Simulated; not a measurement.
# Pb4O4H4I4, a composed functional: a self-consistent calculation at fixed positions

Program: an electronic-structure code (development build), plane waves with its own PAW datasets. The cell is strained, with displaced atoms. It was generated, and needn't be a real material.

## Input

Lengths are in Å, energies in eV and positions fractional. Keys for the starting density, mixing and convergence are left out.

```yaml
crystal:
  lattice:
    - [7.858189, -0.241892, -0.047091]
    - [-0.130174, 4.140845, -0.020843]
    - [-0.063028, -0.051839, 10.060712]
  atoms:
    - { symbol: Pb, position: [0.819275, 0.236266, 0.590127] }
    - { symbol: Pb, position: [0.68946, 0.741123, 0.073326] }
    - { symbol: Pb, position: [0.309373, 0.228468, 0.918975] }
    - { symbol: Pb, position: [0.172743, 0.752502, 0.415638] }
    - { symbol: O, position: [0.883293, 0.731777, 0.469334] }
    - { symbol: O, position: [0.626331, 0.229526, 0.975821] }
    - { symbol: O, position: [0.37954, 0.766339, 0.035213] }
    - { symbol: O, position: [0.127331, 0.24951, 0.532114] }
    - { symbol: H, position: [0.758459, 0.74493, 0.409675] }
    - { symbol: H, position: [0.74997, 0.250385, 0.912653] }
    - { symbol: H, position: [0.258915, 0.738925, 0.089353] }
    - { symbol: H, position: [0.22504, 0.239783, 0.574667] }
    - { symbol: I, position: [0.547245, 0.262442, 0.317112] }
    - { symbol: I, position: [0.954975, 0.740598, 0.821039] }
    - { symbol: I, position: [0.068185, 0.277562, 0.176847] }
    - { symbol: I, position: [0.457645, 0.762555, 0.692408] }
kpoints:
  mp_grid: { grid: [3, 4, 2], shift: [0.0, 0.0, 0.5] }
magnetization:
  spin_polarized: false
scf:
  occupations: { method: fermi_dirac, width: 0.1171 }
  lower_state_search: "off"
hamiltonian:
  pseudopotentials: { kind: paw }
  xc: { exchange: b88, correlation: pbe }
basis:
  ecutwfc: 420
```

## Result

- Free energy: -80280.1874 eV per cell, -5017.5117 eV per atom (its zero depends on the PAW datasets)
- Energy extrapolated to zero smearing: -80280.1874 eV per cell
- Valence electrons: 152
- k-points at the start of the run: 12
- Spin: not polarised

Electrons near each atom are the smooth valence density's integral over a sphere (radii in Å: Pb 1.40, O 0.95, H 0.66, I 1.40). The spheres may overlap, only waves up to 11 Å⁻¹ are summed, and the values aren't ionic charges.

| Atom | Electrons |
|---|---|
| Pb 1 | 11.83 |
| Pb 2 | 11.87 |
| Pb 3 | 11.85 |
| Pb 4 | 11.88 |
| O 5 | 5.67 |
| O 6 | 5.67 |
| O 7 | 5.70 |
| O 8 | 5.91 |
| H 9 | 0.70 |
| H 10 | 0.68 |
| H 11 | 0.78 |
| H 12 | 1.33 |
| I 13 | 15.11 |
| I 14 | 15.13 |
| I 15 | 15.14 |
| I 16 | 15.12 |

Long-wave Fourier components of the smooth valence density, as its integral over the cell times exp(-iG·r), in electrons:

| h k l | d, Å | Re | Im |
|---|---|---|---|
| 0 0 1 | 10.060 | 2.58 | 0.96 |
| 1 0 0 | 7.846 | 1.22 | -1.56 |
| 1 0 -1 | 6.226 | -7.13 | -1.04 |
| 1 0 1 | 6.149 | -11.9 | -0.25 |
| 0 0 2 | 5.030 | 6.79 | 0.43 |
| 1 0 -2 | 4.259 | -8.11 | 1.28 |
| 1 0 2 | 4.210 | 13.4 | 1.20 |
| 0 1 0 | 4.135 | -0.59 | 0.23 |
| 2 0 0 | 3.923 | 12.4 | -4.10 |
| 0 1 -1 | 3.839 | 21.1 | -3.63 |
| 0 1 1 | 3.810 | -20.5 | 5.00 |
| 1 -1 0 | 3.756 | -1.56 | -2.08 |
| 2 0 -1 | 3.671 | 32.0 | -1.78 |
| 2 0 1 | 3.639 | -36.5 | 1.60 |

This state isn't known to be the ground state.
